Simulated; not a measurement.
# Ni2Mn4O8, a composed functional: a self-consistent calculation at fixed positions

Program: an electronic-structure code (development build), plane waves with its own PAW datasets. The cell is a known structure type with other elements put in, at an estimated volume. It was generated, and needn't be a real material.

## Input

Lengths are in Å, energies in eV and positions fractional. Keys for the starting density, mixing and convergence are left out.

```yaml
crystal:
  lattice:
    - [0.0, 4.06416512, 4.06416512]
    - [4.06416512, 0.0, 4.06416512]
    - [4.06416512, 4.06416512, 0.0]
  atoms:
    - { symbol: Ni, position: [0.0, 0.0, 0.0] }
    - { symbol: Ni, position: [0.25, 0.25, 0.25] }
    - { symbol: Mn, position: [0.625, 0.625, 0.625] }
    - { symbol: Mn, position: [0.125, 0.625, 0.625] }
    - { symbol: Mn, position: [0.625, 0.625, 0.125] }
    - { symbol: Mn, position: [0.625, 0.125, 0.625] }
    - { symbol: O, position: [0.385, 0.385, 0.385] }
    - { symbol: O, position: [0.405, 0.865, 0.865] }
    - { symbol: O, position: [0.385, 0.385, 0.845] }
    - { symbol: O, position: [0.865, 0.405, 0.865] }
    - { symbol: O, position: [0.845, 0.385, 0.385] }
    - { symbol: O, position: [0.865, 0.865, 0.865] }
    - { symbol: O, position: [0.385, 0.845, 0.385] }
    - { symbol: O, position: [0.865, 0.865, 0.405] }
kpoints:
  mp_grid: { grid: [4, 4, 4], shift: [0.0, 0.0, 0.0] }
magnetization:
  spin_polarized: false
scf:
  occupations: { method: fermi_dirac }
  lower_state_search: "off"
hamiltonian:
  pseudopotentials: { kind: paw }
  xc: { exchange: r2scan, correlation: pbe }
basis:
  ecutwfc: 500
```

## Result

- Free energy: -31849.1413 eV per cell, -2274.9387 eV per atom (its zero depends on the PAW datasets)
- Energy extrapolated to zero smearing: -31848.7758 eV per cell
- Valence electrons: 144
- k-points at the start of the run: 8
- Spin: not polarised

Electrons near each atom are the smooth valence density's integral over a sphere (radii in Å: Ni 1.38, Mn 1.40, O 0.95). The spheres may overlap, only waves up to 11 Å⁻¹ are summed, and the values aren't ionic charges.

| Atom | Electrons |
|---|---|
| Ni 1 | 18.14 |
| Ni 2 | 18.14 |
| Mn 3 | 15.51 |
| Mn 4 | 15.51 |
| Mn 5 | 15.51 |
| Mn 6 | 15.51 |
| O 7 | 5.79 |
| O 8 | 5.79 |
| O 9 | 5.79 |
| O 10 | 5.79 |
| O 11 | 5.79 |
| O 12 | 5.79 |
| O 13 | 5.79 |
| O 14 | 5.79 |

Long-wave Fourier components of the smooth valence density, as its integral over the cell times exp(-iG·r), in electrons:

| h k l | d, Å | Re | Im |
|---|---|---|---|
| 0 0 1 | 4.693 | -4.86 | 4.86 |
| 0 1 0 | 4.693 | -4.86 | 4.86 |
| 1 0 0 | 4.693 | -4.86 | 4.86 |
| 1 1 1 | 4.693 | -4.86 | -4.86 |
| 0 1 -1 | 2.874 | 27.0 | 0.00 |
| 1 0 -1 | 2.874 | 27.0 | 0.00 |
| 1 1 2 | 2.874 | 27.0 | 0.00 |
| 1 2 1 | 2.874 | 27.0 | 0.00 |
| 1 -1 0 | 2.874 | 27.0 | 0.00 |
| 2 1 1 | 2.874 | 27.0 | 0.00 |
| 0 1 2 | 2.451 | 24.2 | 24.2 |
| 0 2 1 | 2.451 | 24.2 | 24.2 |
| 1 0 2 | 2.451 | 24.2 | 24.2 |
| 1 1 -1 | 2.451 | 24.2 | -24.2 |

This state isn't known to be the ground state.
